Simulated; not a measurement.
# Li4Pb2Zn2, r2SCAN: a self-consistent calculation at fixed positions

Program: an electronic-structure code (development build), plane waves with its own PAW datasets. The cell is disordered. It was generated, and needn't be a real material.

## Input

Lengths are in Å, energies in eV and positions fractional. Keys for the starting density, mixing and convergence are left out.

```yaml
crystal:
  lattice:
    - [5.814383, 0.074589, 0.684112]
    - [0.569038, 5.979941, -0.45415]
    - [-0.304372, -0.102941, 4.850044]
  atoms:
    - { symbol: Li, position: [0.479587, 0.781676, 0.359808] }
    - { symbol: Li, position: [0.368068, 0.523848, 0.84927] }
    - { symbol: Li, position: [0.400262, 0.989587, 0.890257] }
    - { symbol: Li, position: [0.92967, 0.618699, 0.198855] }
    - { symbol: Pb, position: [0.947992, 0.361446, 0.665762] }
    - { symbol: Pb, position: [0.545417, 0.300497, 0.317474] }
    - { symbol: Zn, position: [0.840829, 0.911551, 0.666004] }
    - { symbol: Zn, position: [0.983054, 0.059485, 0.173597] }
kpoints:
  mp_grid: { grid: [3, 3, 4], shift: [0.5, 0.0, 0.0] }
magnetization:
  spin_polarized: false
scf:
  occupations: { method: fermi_dirac }
  lower_state_search: "off"
hamiltonian:
  pseudopotentials: { kind: paw }
  xc: r2scan
basis:
  ecutwfc: 500
```

## Result

- Free energy: -31313.6031 eV per cell, -3914.2004 eV per atom (its zero depends on the PAW datasets)
- Energy extrapolated to zero smearing: -31313.5531 eV per cell
- Valence electrons: 64
- k-points at the start of the run: 19
- Spin: not polarised

Electrons near each atom are the smooth valence density's integral over a sphere (radii in Å: Li 1.40, Pb 1.40, Zn 1.40). The spheres may overlap, only waves up to 11 Å⁻¹ are summed, and the values aren't ionic charges.

| Atom | Electrons |
|---|---|
| Li 1 | 2.54 |
| Li 2 | 2.56 |
| Li 3 | 2.58 |
| Li 4 | 2.60 |
| Pb 5 | 12.07 |
| Pb 6 | 12.10 |
| Zn 7 | 11.08 |
| Zn 8 | 11.14 |

Long-wave Fourier components of the smooth valence density, as its integral over the cell times exp(-iG·r), in electrons:

| h k l | d, Å | Re | Im |
|---|---|---|---|
| 0 1 0 | 5.960 | 6.74 | -13.6 |
| 1 0 0 | 5.815 | 12.4 | 14.6 |
| 0 0 1 | 4.825 | -7.86 | -1.46 |
| 1 1 0 | 4.397 | 9.53 | 4.76 |
| 0 1 -1 | 3.966 | 10.9 | 5.37 |
| 1 -1 0 | 3.962 | 7.40 | 4.56 |
| 1 0 1 | 3.837 | -2.76 | 1.91 |
| 1 0 -1 | 3.600 | 4.37 | -16.1 |
| 0 1 1 | 3.566 | -2.81 | -0.26 |
| 1 1 -1 | 3.301 | 0.86 | 8.94 |
| 1 -1 1 | 3.252 | -9.15 | -5.73 |
| 1 1 1 | 3.201 | 4.48 | -15.3 |
| 0 2 0 | 2.980 | 4.75 | 12.2 |
| 2 0 0 | 2.907 | 19.8 | 14.9 |

This state isn't known to be the ground state.
